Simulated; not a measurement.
# Os2Ge2Sm, PBE: a self-consistent calculation at fixed positions

Program: an electronic-structure code (development build), plane waves with its own PAW datasets. The cell is a known structure type with other elements put in, then strained and with its atoms displaced. It was generated, and needn't be a real material.

## Input

Lengths are in Å, energies in eV and positions fractional. Keys for the starting density, mixing and convergence are left out.

```yaml
crystal:
  lattice:
    - [0.002407, 4.172333, 0.0324]
    - [4.216079, 0.002407, 0.001249]
    - [2.107765, 2.049057, -4.994937]
  atoms:
    - { symbol: Os, position: [0.761111, 0.235602, 0.502792] }
    - { symbol: Os, position: [0.315858, 0.754261, 0.471553] }
    - { symbol: Ge, position: [0.375279, 0.403404, 0.228823] }
    - { symbol: Ge, position: [0.636138, 0.580617, 0.746014] }
    - { symbol: Sm, position: [0.00881, 0.99172, 0.971258] }
kpoints:
  mp_grid: { grid: [5, 5, 4], shift: [0.0, 0.0, 0.0] }
magnetization:
  spin_polarized: false
scf:
  occupations: { method: fermi_dirac }
  lower_state_search: "off"
hamiltonian:
  pseudopotentials: { kind: paw }
  xc: pbe
basis:
  ecutwfc: 420
```

## Result

- Free energy: -39600.3329 eV per cell, -7920.0666 eV per atom (its zero depends on the PAW datasets)
- Energy extrapolated to zero smearing: -39599.9578 eV per cell
- Valence electrons: 76
- k-points at the start of the run: 51
- Spin: not polarised

Electrons near each atom are the smooth valence density's integral over a sphere (radii in Å: Os 1.40, Ge 1.40, Sm 1.40). The spheres may overlap, only waves up to 11 Å⁻¹ are summed, and the values aren't ionic charges.

| Atom | Electrons |
|---|---|
| Os 1 | 15.07 |
| Os 2 | 15.03 |
| Ge 3 | 13.62 |
| Ge 4 | 13.71 |
| Sm 5 | 13.73 |

Long-wave Fourier components of the smooth valence density, as its integral over the cell times exp(-iG·r), in electrons:

| h k l | d, Å | Re | Im |
|---|---|---|---|
| 0 0 1 | 5.011 | -12.2 | 0.27 |
| 0 1 0 | 3.887 | -6.58 | -0.33 |
| 0 1 1 | 3.885 | -1.11 | 0.96 |
| 1 0 0 | 3.873 | -8.04 | 0.89 |
| 1 0 1 | 3.831 | -4.56 | 0.36 |
| 1 1 1 | 2.967 | 9.68 | 5.65 |
| 1 -1 0 | 2.964 | 9.79 | 2.36 |
| 1 0 -1 | 2.628 | 23.5 | -4.50 |
| 0 1 -1 | 2.619 | 13.5 | -1.08 |
| 0 1 2 | 2.618 | 18.4 | 5.48 |
| 1 0 2 | 2.588 | 17.9 | 3.47 |
| 1 1 0 | 2.566 | 25.1 | -3.06 |
| 1 -1 -1 | 2.563 | 17.2 | -6.59 |
| 1 1 2 | 2.541 | 20.1 | 1.49 |

This state isn't known to be the ground state.
